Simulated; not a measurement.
# Pt2F7S, a composed functional: a self-consistent calculation at fixed positions

Program: an electronic-structure code (development build), plane waves with its own PAW datasets. The cell is a crystal's, with a point defect. It was generated, and needn't be a real material.

## Input

Lengths are in Å, energies in eV and positions fractional. Keys for the starting density, mixing and convergence are left out.

```yaml
crystal:
  lattice:
    - [-0.150183, 4.746759, 3.013641]
    - [0.147497, -4.717263, 2.9657]
    - [4.860995, -0.168494, -2.991925]
  atoms:
    - { symbol: Pt, position: [0.999612, 0.042368, 0.979695] }
    - { symbol: Pt, position: [0.724118, 0.223952, 0.474524] }
    - { symbol: F, position: [0.278652, 0.039755, 0.333839] }
    - { symbol: F, position: [0.689079, 0.984018, 0.703646] }
    - { symbol: F, position: [0.758304, 0.958099, 0.214234] }
    - { symbol: F, position: [0.78276, 0.535504, 0.811142] }
    - { symbol: S, position: [0.78033, 0.523738, 0.3163] }
    - { symbol: F, position: [0.133621, 0.443245, 0.716613] }
    - { symbol: F, position: [0.198929, 0.428993, 0.170372] }
    - { symbol: F, position: [0.243964, 0.99376, 0.828536] }
kpoints:
  mp_grid: { grid: [4, 4, 4], shift: [0.0, 0.5, 0.5] }
magnetization:
  spin_polarized: false
scf:
  occupations: { method: fermi_dirac }
  lower_state_search: "off"
hamiltonian:
  pseudopotentials: { kind: paw }
  xc: { exchange: rpw86, correlation: lda }
basis:
  ecutwfc: 420
```

## Result

- Free energy: -32077.8627 eV per cell, -3207.7863 eV per atom (its zero depends on the PAW datasets)
- Energy extrapolated to zero smearing: -32077.7540 eV per cell
- Valence electrons: 91
- k-points at the start of the run: 32
- Spin: not polarised

Electrons near each atom are the smooth valence density's integral over a sphere (radii in Å: Pt 1.40, F 0.96, S 1.32). The spheres may overlap, only waves up to 11 Å⁻¹ are summed, and the values aren't ionic charges.

| Atom | Electrons |
|---|---|
| Pt 1 | 17.69 |
| Pt 2 | 17.56 |
| F 3 | 6.71 |
| F 4 | 6.89 |
| F 5 | 6.71 |
| F 6 | 6.65 |
| S 7 | 5.45 |
| F 8 | 6.74 |
| F 9 | 6.79 |
| F 10 | 6.67 |

Long-wave Fourier components of the smooth valence density, as its integral over the cell times exp(-iG·r), in electrons:

| h k l | d, Å | Re | Im |
|---|---|---|---|
| 0 0 1 | 4.852 | 1.85 | 2.24 |
| 1 -1 0 | 4.725 | -1.52 | 4.74 |
| 1 0 -1 | 4.562 | 17.2 | -18.4 |
| 0 1 0 | 4.528 | 18.3 | -19.2 |
| 1 0 0 | 4.436 | 16.7 | 12.5 |
| 0 1 -1 | 4.407 | 11.4 | 11.4 |
| 1 -1 -1 | 3.497 | 22.6 | 6.40 |
| 1 -1 1 | 3.283 | 25.6 | 0.79 |
| 1 1 -1 | 2.990 | -4.62 | -3.70 |
| 1 0 -2 | 2.771 | 5.04 | 6.49 |
| 0 1 1 | 2.763 | 2.53 | 5.48 |
| 2 -1 -1 | 2.730 | 10.5 | 10.2 |
| 1 -2 0 | 2.708 | 6.04 | -7.56 |
| 1 0 1 | 2.687 | 11.4 | -7.08 |

This state isn't known to be the ground state.
